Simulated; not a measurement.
# Tl2K2O2, a composed functional: a self-consistent calculation at fixed positions

Program: an electronic-structure code (development build), plane waves with its own PAW datasets. The cell matches entry 1528008 of the Crystallography Open Database, at 1.046 times its volume per atom.

## Input

Lengths are in Å, energies in eV and positions fractional. Keys for the starting density, mixing and convergence are left out.

```yaml
crystal:
  lattice:
    - [6.53151528, 1.83765477, 0.0]
    - [6.53151528, -1.83765477, 0.0]
    - [1.8120971, 0.0, -6.117538]
  atoms:
    - { symbol: Tl, position: [0.362, 0.362, 0.851] }
    - { symbol: Tl, position: [0.638, 0.638, 0.149] }
    - { symbol: K, position: [0.128, 0.128, 0.654] }
    - { symbol: K, position: [0.872, 0.872, 0.346] }
    - { symbol: O, position: [0.748, 0.748, 0.76] }
    - { symbol: O, position: [0.252, 0.252, 0.24] }
kpoints:
  mp_grid: { grid: [5, 5, 3], shift: [0.0, 0.0, 0.5] }
magnetization:
  spin_polarized: false
scf:
  occupations: { method: fermi_dirac }
  lower_state_search: "off"
hamiltonian:
  pseudopotentials: { kind: paw }
  xc:
    exchange: { pbe: { weight: 1.0, kappa: 0.567, mu: 0.1671 } }
    correlation: lyp
basis:
  ecutwfc: 420
```

## Result

- Free energy: -26841.9631 eV per cell, -4473.6605 eV per atom (its zero depends on the PAW datasets)
- Energy extrapolated to zero smearing: -26841.9630 eV per cell
- Valence electrons: 56
- k-points at the start of the run: 24
- Spin: not polarised

Electrons near each atom are the smooth valence density's integral over a sphere (radii in Å: Tl 1.40, K 1.40, O 0.95). The spheres may overlap, only waves up to 11 Å⁻¹ are summed, and the values aren't ionic charges.

| Atom | Electrons |
|---|---|
| Tl 1 | 11.22 |
| Tl 2 | 11.22 |
| K 3 | 7.88 |
| K 4 | 7.88 |
| O 5 | 5.50 |
| O 6 | 5.50 |

Long-wave Fourier components of the smooth valence density, as its integral over the cell times exp(-iG·r), in electrons:

| h k l | d, Å | Re | Im |
|---|---|---|---|
| 1 1 0 | 6.263 | -15.7 | 0.00 |
| 0 0 1 | 6.117 | 5.07 | 0.00 |
| 1 1 1 | 5.171 | -6.60 | 0.00 |
| 1 1 -1 | 3.862 | 1.59 | 0.00 |
| 0 1 0 | 3.527 | -2.70 | 0.00 |
| 1 0 0 | 3.527 | -2.70 | 0.00 |
| 2 2 1 | 3.177 | 0.69 | 0.00 |
| 0 1 1 | 3.167 | -4.00 | 0.00 |
| 1 0 1 | 3.167 | -4.00 | 0.00 |
| 2 2 0 | 3.131 | -14.8 | 0.00 |
| 1 1 2 | 3.120 | -13.3 | 0.00 |
| 0 0 2 | 3.059 | -17.3 | 0.00 |
| 0 1 -1 | 2.955 | -14.5 | 0.00 |
| 1 0 -1 | 2.955 | -14.5 | 0.00 |

This state isn't known to be the ground state.
